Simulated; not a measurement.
# RhSe, HSE06: a self-consistent calculation at fixed positions

Program: an electronic-structure code (development build), plane waves with its own PAW datasets. The cell is a known structure type with other elements put in, at an estimated volume. It was generated, and needn't be a real material.

## Input

Lengths are in Å, energies in eV and positions fractional. Keys for the starting density, mixing and convergence are left out.

```yaml
crystal:
  lattice:
    - [0.0, 2.753655, 2.753655]
    - [2.753655, 0.0, 2.753655]
    - [2.753655, 2.753655, 0.0]
  atoms:
    - { symbol: Rh, position: [0.0, 0.0, 0.0], spin: 1.0 }
    - { symbol: Se, position: [0.5, 0.5, 0.5] }
kpoints:
  mp_grid: { grid: [6, 6, 6], shift: [0, 0, 0] }
magnetization:
  spin_polarized: true
scf:
  occupations: { method: gaussian, width: 0.0101 }
hamiltonian:
  pseudopotentials: { kind: paw }
  xc: hse06
basis:
  ecutwfc: 420
```

## Result

- Free energy: -11875.1537 eV per cell, -5937.5768 eV per atom (its zero depends on the PAW datasets)
- Energy extrapolated to zero smearing: -11875.1536 eV per cell
- Valence electrons: 33
- k-points at the start of the run: 16
- Spin: collinear
- Total spin moment of the cell: about 0.8 μB

Electrons near each atom are the smooth valence density's integral over a sphere (radii in Å: Rh 1.40, Se 1.40). The spheres may overlap, only waves up to 11 Å⁻¹ are summed, and the values aren't ionic charges. The spin moments are the program's own, from other spheres that don't overlap.

| Atom | Electrons | Spin moment, μB |
|---|---|---|
| Rh 1 | 15.85 | 0.91 |
| Se 2 | 14.94 | -0.11 |

Long-wave Fourier components of the smooth valence density, as its integral over the cell times exp(-iG·r), in electrons:

| h k l | d, Å | Re | Im |
|---|---|---|---|
| 0 0 1 | 3.180 | -0.03 | 0.00 |
| 0 1 0 | 3.180 | -0.03 | 0.00 |
| 1 0 0 | 3.180 | -0.03 | 0.00 |
| 1 1 1 | 3.180 | -0.03 | 0.00 |
| 0 1 1 | 2.754 | 20.1 | 0.00 |
| 1 0 1 | 2.754 | 20.1 | 0.00 |
| 1 1 0 | 2.754 | 20.1 | 0.00 |
| 1 2 1 | 1.947 | 14.0 | 0.00 |
| 2 1 1 | 1.947 | 14.0 | 0.00 |
| 0 1 -1 | 1.947 | 14.0 | 0.00 |
| 1 0 -1 | 1.947 | 14.0 | 0.00 |
| 1 1 2 | 1.947 | 14.0 | 0.00 |
| 1 -1 0 | 1.947 | 14.0 | 0.00 |
| 0 1 2 | 1.661 | -1.55 | 0.00 |

This state isn't known to be the ground state.
